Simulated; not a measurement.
# Cd2Cr4S8, a composed functional: a self-consistent calculation at fixed positions

Program: an electronic-structure code (development build), plane waves with its own PAW datasets. The cell is a known structure type with other elements put in, then strained and with its atoms displaced. It was generated, and needn't be a real material.

## Input

Lengths are in Å, energies in eV and positions fractional. Keys for the starting density, mixing and convergence are left out.

```yaml
crystal:
  lattice:
    - [0.006033, 5.140581, 5.137787]
    - [5.137221, 0.002357, 5.141463]
    - [5.137405, 5.14444, 0.002174]
  atoms:
    - { symbol: Cd, position: [0.010671, 0.979539, 0.989285] }
    - { symbol: Cd, position: [0.245151, 0.249415, 0.257932] }
    - { symbol: Cr, position: [0.615177, 0.632633, 0.640094] }
    - { symbol: Cr, position: [0.114038, 0.649359, 0.60937] }
    - { symbol: Cr, position: [0.617625, 0.600535, 0.134339] }
    - { symbol: Cr, position: [0.635864, 0.111779, 0.622077] }
    - { symbol: S, position: [0.380019, 0.395631, 0.391163] }
    - { symbol: S, position: [0.409849, 0.871518, 0.858278] }
    - { symbol: S, position: [0.385411, 0.381424, 0.836206] }
    - { symbol: S, position: [0.842812, 0.434238, 0.867007] }
    - { symbol: S, position: [0.830001, 0.387382, 0.399848] }
    - { symbol: S, position: [0.848796, 0.88362, 0.859792] }
    - { symbol: S, position: [0.396219, 0.834435, 0.383732] }
    - { symbol: S, position: [0.870104, 0.856206, 0.406816] }
kpoints:
  mp_grid: { grid: [3, 3, 3], shift: [0.5, 0.5, 0.5] }
magnetization:
  spin_polarized: false
scf:
  occupations: { method: gaussian, width: 0.1202 }
  lower_state_search: "off"
hamiltonian:
  pseudopotentials: { kind: paw }
  xc: { exchange: { rpw86: 0.42, b88: 0.58 }, correlation: pbe }
basis:
  ecutwfc: 420
```

## Result

- Free energy: -37419.4084 eV per cell, -2672.8149 eV per atom (its zero depends on the PAW datasets)
- Energy extrapolated to zero smearing: -37419.3038 eV per cell
- Valence electrons: 144
- k-points at the start of the run: 14
- Spin: not polarised

Electrons near each atom are the smooth valence density's integral over a sphere (radii in Å: Cd 1.40, Cr 1.40, S 1.32). The spheres may overlap, only waves up to 11 Å⁻¹ are summed, and the values aren't ionic charges.

| Atom | Electrons |
|---|---|
| Cd 1 | 18.94 |
| Cd 2 | 18.87 |
| Cr 3 | 13.36 |
| Cr 4 | 13.32 |
| Cr 5 | 13.41 |
| Cr 6 | 13.38 |
| S 7 | 5.44 |
| S 8 | 5.47 |
| S 9 | 5.34 |
| S 10 | 5.43 |
| S 11 | 5.39 |
| S 12 | 5.46 |
| S 13 | 5.39 |
| S 14 | 5.45 |

Long-wave Fourier components of the smooth valence density, as its integral over the cell times exp(-iG·r), in electrons:

| h k l | d, Å | Re | Im |
|---|---|---|---|
| 1 1 1 | 5.937 | -0.69 | -3.08 |
| 0 0 1 | 5.934 | -4.79 | 3.66 |
| 0 1 0 | 5.933 | -1.67 | 6.37 |
| 1 0 0 | 5.928 | -3.00 | 2.54 |
| 1 0 1 | 5.141 | -3.59 | -0.04 |
| 1 1 0 | 5.138 | 3.19 | 0.78 |
| 0 1 1 | 5.134 | -3.66 | 4.26 |
| 1 1 2 | 3.635 | 30.4 | 3.85 |
| 0 1 -1 | 3.635 | 30.5 | -3.66 |
| 1 2 1 | 3.634 | 29.9 | 6.95 |
| 2 1 1 | 3.634 | 30.4 | 1.98 |
| 1 -1 0 | 3.631 | 30.9 | -3.49 |
| 1 0 -1 | 3.630 | 30.3 | -0.23 |
| 2 1 2 | 3.101 | 27.2 | -23.1 |

This state isn't known to be the ground state.
